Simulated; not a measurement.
# As2Mn2Yb, a composed functional: a self-consistent calculation at fixed positions

Program: an electronic-structure code (development build), plane waves with its own PAW datasets. The cell is disordered. It was generated, and needn't be a real material.

## Input

Lengths are in Å, energies in eV and positions fractional. Keys for the starting density, mixing and convergence are left out.

```yaml
crystal:
  lattice:
    - [5.937008, -1.144279, 0.338244]
    - [-0.560652, 4.887377, 0.199763]
    - [0.829501, 0.755414, 4.341919]
  atoms:
    - { symbol: As, position: [0.06797, 0.913346, 0.808478] }
    - { symbol: As, position: [0.669561, 0.970551, 0.739845] }
    - { symbol: Mn, position: [0.36069, 0.945169, 0.262686] }
    - { symbol: Mn, position: [0.121134, 0.352114, 0.295978] }
    - { symbol: Yb, position: [0.660203, 0.533791, 0.36704] }
kpoints:
  mp_grid: { grid: [3, 4, 4], shift: [0.5, 0.0, 0.0] }
magnetization:
  spin_polarized: false
scf:
  occupations: { method: gaussian, width: 0.0573 }
  lower_state_search: "off"
hamiltonian:
  pseudopotentials: { kind: paw }
  xc:
    exchange: { pbe: { weight: 1.0, kappa: 1.155, mu: 0.2006 } }
    correlation: pbesol
basis:
  ecutwfc: 420
```

## Result

- Free energy: -31296.3676 eV per cell, -6259.2735 eV per atom (its zero depends on the PAW datasets)
- Energy extrapolated to zero smearing: -31296.3582 eV per cell
- Valence electrons: 84
- k-points at the start of the run: 26
- Spin: not polarised

Electrons near each atom are the smooth valence density's integral over a sphere (radii in Å: As 1.40, Mn 1.40, Yb 1.40). The spheres may overlap, only waves up to 11 Å⁻¹ are summed, and the values aren't ionic charges.

| Atom | Electrons |
|---|---|
| As 1 | 13.89 |
| As 2 | 14.00 |
| Mn 3 | 14.12 |
| Mn 4 | 13.97 |
| Yb 5 | 22.00 |

Long-wave Fourier components of the smooth valence density, as its integral over the cell times exp(-iG·r), in electrons:

| h k l | d, Å | Re | Im |
|---|---|---|---|
| 1 0 0 | 5.559 | -4.56 | 4.35 |
| 0 1 0 | 4.536 | 7.68 | 7.03 |
| 1 -1 0 | 4.329 | 7.43 | -6.32 |
| 0 0 1 | 4.236 | -13.9 | -15.1 |
| 1 0 1 | 3.932 | -1.91 | 1.18 |
| 0 1 1 | 3.605 | 6.16 | 30.5 |
| 1 -1 -1 | 3.084 | 0.79 | 0.45 |
| 1 1 0 | 3.035 | -4.61 | -18.1 |
| 1 0 -1 | 2.995 | 17.3 | -18.3 |
| 1 -1 1 | 2.974 | -10.9 | 2.93 |
| 1 1 1 | 2.968 | -28.0 | 23.4 |
| 2 -1 0 | 2.853 | 8.02 | 15.0 |
| 2 0 0 | 2.779 | -6.90 | -29.5 |
| 0 1 -1 | 2.755 | 21.6 | -23.0 |

This state isn't known to be the ground state.
